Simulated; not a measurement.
# Hf4Ge4Br2N2, a composed functional: a self-consistent calculation at fixed positions

Program: an electronic-structure code (development build), plane waves with its own PAW datasets. The cell is a stack of two films. It was generated, and needn't be a real material.

## Input

Lengths are in Å, energies in eV and positions fractional. Keys for the starting density, mixing and convergence are left out.

```yaml
crystal:
  lattice:
    - [3.835511, -0.031963, -0.026191]
    - [0.066323, -8.348325, 0.025444]
    - [-0.050355, -0.023575, 7.380875]
  atoms:
    - { symbol: Hf, position: [0.306469, 0.358066, 0.13736] }
    - { symbol: Hf, position: [0.788812, 0.759641, 0.03889] }
    - { symbol: Ge, position: [0.252056, 0.160468, 0.410329] }
    - { symbol: Ge, position: [0.764419, 0.09104, 0.18865] }
    - { symbol: Ge, position: [0.283761, 0.718025, 0.281134] }
    - { symbol: Ge, position: [0.772367, 0.505167, 0.339889] }
    - { symbol: Br, position: [0.371836, 0.630467, 0.8614] }
    - { symbol: Br, position: [0.800891, 0.970147, 0.590012] }
    - { symbol: "N", position: [0.336937, 0.258254, 0.847649] }
    - { symbol: "N", position: [0.875612, 0.325926, 0.609106] }
    - { symbol: Hf, position: [0.385349, 0.401292, 0.578811] }
    - { symbol: Hf, position: [0.843641, 0.206722, 0.885515] }
kpoints:
  mp_grid: { grid: [5, 2, 3], shift: [0.0, 0.5, 0.0] }
magnetization:
  spin_polarized: false
scf:
  occupations: { method: fermi_dirac, width: 0.0169 }
  lower_state_search: "off"
hamiltonian:
  pseudopotentials: { kind: paw }
  xc: { exchange: b88, correlation: lyp }
basis:
  ecutwfc: 420
```

## Result

- Free energy: -86561.4590 eV per cell, -7213.4549 eV per atom (its zero depends on the PAW datasets)
- Energy extrapolated to zero smearing: -86561.4538 eV per cell
- Valence electrons: 184
- k-points at the start of the run: 15
- Spin: not polarised

Electrons near each atom are the smooth valence density's integral over a sphere (radii in Å: Hf 1.40, Ge 1.40, Br 1.40, N 1.02). The spheres may overlap, only waves up to 11 Å⁻¹ are summed, and the values aren't ionic charges.

| Atom | Electrons |
|---|---|
| Hf 1 | 24.17 |
| Hf 2 | 24.15 |
| Ge 3 | 13.18 |
| Ge 4 | 13.24 |
| Ge 5 | 13.09 |
| Ge 6 | 13.26 |
| Br 7 | 6.39 |
| Br 8 | 6.09 |
| N 9 | 5.11 |
| N 10 | 5.00 |
| Hf 11 | 24.59 |
| Hf 12 | 24.58 |

Long-wave Fourier components of the smooth valence density, as its integral over the cell times exp(-iG·r), in electrons:

| h k l | d, Å | Re | Im |
|---|---|---|---|
| 0 1 0 | 8.347 | -25.4 | -40.7 |
| 0 0 1 | 7.380 | 17.9 | -24.9 |
| 0 1 1 | 5.547 | 28.8 | 15.5 |
| 0 1 -1 | 5.512 | -2.95 | 7.35 |
| 0 2 0 | 4.174 | -38.2 | 7.17 |
| 1 0 0 | 3.835 | -6.81 | 4.61 |
| 0 0 2 | 3.690 | 10.3 | -9.66 |
| 0 2 1 | 3.643 | -47.6 | -13.7 |
| 0 2 -1 | 3.623 | -35.0 | -5.43 |
| 1 1 0 | 3.506 | 2.85 | 29.1 |
| 1 -1 0 | 3.463 | 37.5 | 22.1 |
| 1 0 -1 | 3.422 | 24.4 | 26.8 |
| 1 0 1 | 3.384 | 5.46 | 32.5 |
| 0 1 2 | 3.383 | 0.54 | 15.0 |

This state isn't known to be the ground state.
